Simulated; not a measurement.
# Ga2Na2Sb4K4, r2SCAN: a self-consistent calculation at fixed positions

Program: an electronic-structure code (development build), plane waves with its own PAW datasets. The cell is a known structure type with other elements put in, then strained and with its atoms displaced. It was generated, and needn't be a real material.

## Input

Lengths are in Å, energies in eV and positions fractional. Keys for the starting density, mixing and convergence are left out.

```yaml
crystal:
  lattice:
    - [0.005422, 0.010353, 6.72279]
    - [6.81196, 0.010209, 0.005554]
    - [3.414496, 7.506084, -3.346956]
  atoms:
    - { symbol: Ga, position: [0.748178, 0.50499, 0.996477] }
    - { symbol: Ga, position: [0.256557, 0.497441, 0.003645] }
    - { symbol: Na, position: [0.238494, 0.016394, 0.993471] }
    - { symbol: Na, position: [0.746331, 0.985256, 0.001168] }
    - { symbol: Sb, position: [0.604926, 0.614265, 0.195443] }
    - { symbol: Sb, position: [0.397445, 0.400661, 0.808237] }
    - { symbol: Sb, position: [0.904179, 0.78185, 0.81519] }
    - { symbol: Sb, position: [0.085207, 0.218041, 0.170203] }
    - { symbol: K, position: [0.825761, 0.414514, 0.641755] }
    - { symbol: K, position: [0.176624, 0.591284, 0.343064] }
    - { symbol: K, position: [0.674351, 0.055543, 0.347087] }
    - { symbol: K, position: [0.321377, 0.93902, 0.645179] }
kpoints:
  mp_grid: { grid: [3, 3, 3], shift: [0.0, 0.5, 0.0] }
magnetization:
  spin_polarized: false
scf:
  occupations: { method: gaussian, width: 0.237 }
  lower_state_search: "off"
hamiltonian:
  pseudopotentials: { kind: paw }
  xc: r2scan
basis:
  ecutwfc: 500
```

## Result

- Free energy: -42729.7510 eV per cell, -3560.8126 eV per atom (its zero depends on the PAW datasets)
- Energy extrapolated to zero smearing: -42729.7510 eV per cell
- Valence electrons: 140
- k-points at the start of the run: 14
- Spin: not polarised

Electrons near each atom are the smooth valence density's integral over a sphere (radii in Å: Ga 1.40, Na 1.40, Sb 1.40, K 1.40). The spheres may overlap, only waves up to 11 Å⁻¹ are summed, and the values aren't ionic charges.

| Atom | Electrons |
|---|---|
| Ga 1 | 12.27 |
| Ga 2 | 12.25 |
| Na 3 | 8.40 |
| Na 4 | 8.40 |
| Sb 5 | 13.32 |
| Sb 6 | 13.35 |
| Sb 7 | 13.38 |
| Sb 8 | 13.39 |
| K 9 | 7.86 |
| K 10 | 7.85 |
| K 11 | 7.85 |
| K 12 | 7.86 |

Long-wave Fourier components of the smooth valence density, as the integral over the cell of the density times exp(-iG·r), in electrons:

| h k l | d, Å | Re | Im |
|---|---|---|---|
| 0 0 1 | 7.506 | 43.8 | 0.04 |
| 0 1 1 | 6.210 | -18.5 | -1.18 |
| 0 1 0 | 6.196 | -21.3 | 1.54 |
| 1 0 0 | 6.143 | 1.12 | 0.79 |
| 1 0 -1 | 6.129 | 0.09 | -0.69 |
| 1 1 0 | 4.789 | -3.94 | -0.73 |
| 1 -1 -1 | 4.781 | 1.57 | 0.57 |
| 1 1 1 | 4.045 | -20.4 | 0.20 |
| 0 1 2 | 4.039 | -5.70 | -2.94 |
| 1 -1 0 | 4.033 | 20.5 | 1.39 |
| 1 -1 -2 | 4.032 | -17.8 | -1.14 |
| 1 1 -1 | 4.029 | 15.3 | -0.43 |
| 0 1 -1 | 4.027 | -5.68 | -0.53 |
| 1 0 1 | 4.020 | 3.63 | -0.29 |

This state isn't known to be the ground state.
